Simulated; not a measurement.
# Rb2Li2Cr2O12Mg4H4F4, r2SCAN: a self-consistent calculation at fixed positions

Program: an electronic-structure code (development build), plane waves with its own PAW datasets. The cell is a stack of two films. It was generated, and needn't be a real material.

## Input

Lengths are in Å, energies in eV and positions fractional. Keys for the starting density, mixing and convergence are left out.

```yaml
crystal:
  lattice:
    - [5.177989, 0.118582, -0.028193]
    - [0.225455, 10.095761, 0.13285]
    - [-0.048573, 0.120388, 8.781231]
  atoms:
    - { symbol: Rb, position: [0.984508, 0.426105, 0.102681] }
    - { symbol: Rb, position: [0.984383, 0.927882, 0.103379] }
    - { symbol: Li, position: [0.484723, 0.606361, 0.288844] }
    - { symbol: Li, position: [0.982203, 0.104685, 0.473524] }
    - { symbol: Cr, position: [0.483995, 0.220116, 0.288591], spin: 3.0 }
    - { symbol: Cr, position: [0.982495, 0.719447, 0.473934], spin: 3.0 }
    - { symbol: O, position: [0.481809, 0.396414, 0.289909] }
    - { symbol: O, position: [0.980838, 0.894965, 0.471163] }
    - { symbol: O, position: [0.147654, 0.660045, 0.328797] }
    - { symbol: O, position: [0.374452, 0.162491, 0.127824] }
    - { symbol: O, position: [0.707289, 0.660706, 0.454074] }
    - { symbol: O, position: [0.318828, 0.160728, 0.429726] }
    - { symbol: O, position: [0.593274, 0.662502, 0.082573] }
    - { symbol: O, position: [0.759637, 0.15936, 0.310701] }
    - { symbol: Mg, position: [0.54397, 0.213638, 0.853929] }
    - { symbol: Mg, position: [0.045512, 0.447729, 0.682325] }
    - { symbol: Mg, position: [0.02255, 0.713092, 0.854852] }
    - { symbol: Mg, position: [0.522138, 0.946742, 0.681158] }
    - { symbol: O, position: [0.814886, 0.533469, 0.851588] }
    - { symbol: O, position: [0.315282, 0.12955, 0.682931] }
    - { symbol: O, position: [0.749234, 0.031016, 0.851119] }
    - { symbol: O, position: [0.252421, 0.629775, 0.68288] }
    - { symbol: H, position: [0.946316, 0.006574, 0.853783] }
    - { symbol: H, position: [0.44961, 0.656747, 0.683266] }
    - { symbol: H, position: [0.61718, 0.504003, 0.854302] }
    - { symbol: H, position: [0.116481, 0.156411, 0.683161] }
    - { symbol: F, position: [0.778457, 0.28445, 0.682341] }
    - { symbol: F, position: [0.280174, 0.37618, 0.850689] }
    - { symbol: F, position: [0.786067, 0.784806, 0.682215] }
    - { symbol: F, position: [0.284245, 0.876299, 0.853814] }
kpoints:
  mp_grid: { grid: [4, 2, 2], shift: [0.5, 0.5, 0.0] }
magnetization:
  spin_polarized: true
scf:
  occupations: { method: fermi_dirac, width: 0.0283 }
hamiltonian:
  pseudopotentials: { kind: paw }
  xc: r2scan
basis:
  ecutwfc: 500
```

## Result

- Free energy: -31576.4566 eV per cell, -1052.5486 eV per atom (its zero depends on the PAW datasets)
- Energy extrapolated to zero smearing: -31576.4566 eV per cell
- Valence electrons: 196
- k-points at the start of the run: 8
- Spin: collinear
- Total spin moment of the cell: about 0.0 μB

Electrons near each atom are the smooth valence density's integral over a sphere (radii in Å: Rb 1.40, Li 1.40, Cr 1.40, O 0.95, Mg 1.40, H 0.66, F 0.96). The spheres may overlap, only waves up to 11 Å⁻¹ are summed, and the values aren't ionic charges. The spin moments are the program's own, from other spheres that don't overlap.

| Atom | Electrons | Spin moment, μB |
|---|---|---|
| Rb 1 | 7.49 | 0.00 |
| Rb 2 | 7.47 | 0.00 |
| Li 3 | 3.56 | 0.00 |
| Li 4 | 3.28 | 0.00 |
| Cr 5 | 16.97 | 0.00 |
| Cr 6 | 15.68 | 0.65 |
| O 7 | 5.61 | 0.00 |
| O 8 | 5.61 | 0.05 |
| O 9 | 5.71 | -0.02 |
| O 10 | 5.71 | 0.00 |
| O 11 | 5.77 | -0.06 |
| O 12 | 5.73 | 0.00 |
| O 13 | 5.34 | -0.82 |
| O 14 | 5.88 | 0.00 |
| Mg 15 | 9.05 | 0.00 |
| Mg 16 | 9.00 | 0.00 |
| Mg 17 | 8.99 | 0.00 |
| Mg 18 | 9.01 | 0.00 |
| O 19 | 5.79 | -0.01 |
| O 20 | 5.79 | 0.00 |
| O 21 | 5.81 | 0.00 |
| O 22 | 5.77 | 0.03 |
| H 23 | 0.90 | 0.00 |
| H 24 | 0.80 | 0.00 |
| H 25 | 0.79 | 0.00 |
| H 26 | 0.87 | 0.00 |
| F 27 | 6.71 | 0.00 |
| F 28 | 6.75 | 0.00 |
| F 29 | 6.77 | 0.00 |
| F 30 | 6.72 | 0.00 |

Long-wave Fourier components of the smooth valence density, as its integral over the cell times exp(-iG·r), in electrons:

| h k l | d, Å | Re | Im |
|---|---|---|---|
| 0 1 0 | 10.085 | -0.02 | 0.08 |
| 0 0 1 | 8.778 | -11.8 | 22.1 |
| 0 1 1 | 6.713 | -16.5 | -8.29 |
| 0 1 -1 | 6.534 | 10.2 | -12.5 |
| 1 0 0 | 5.174 | 4.10 | 1.86 |
| 0 2 0 | 5.043 | -27.0 | -17.5 |
| 1 1 0 | 4.691 | -21.0 | 41.6 |
| 1 -1 0 | 4.521 | -7.25 | -38.1 |
| 1 0 -1 | 4.481 | -7.46 | -12.3 |
| 1 0 1 | 4.434 | -10.5 | 9.00 |
| 0 2 1 | 4.425 | -0.44 | 25.4 |
| 0 0 2 | 4.389 | -30.8 | 17.6 |
| 0 2 -1 | 4.322 | 33.8 | 2.22 |
| 1 1 1 | 4.140 | 10.3 | -26.5 |

This state isn't known to be the ground state.
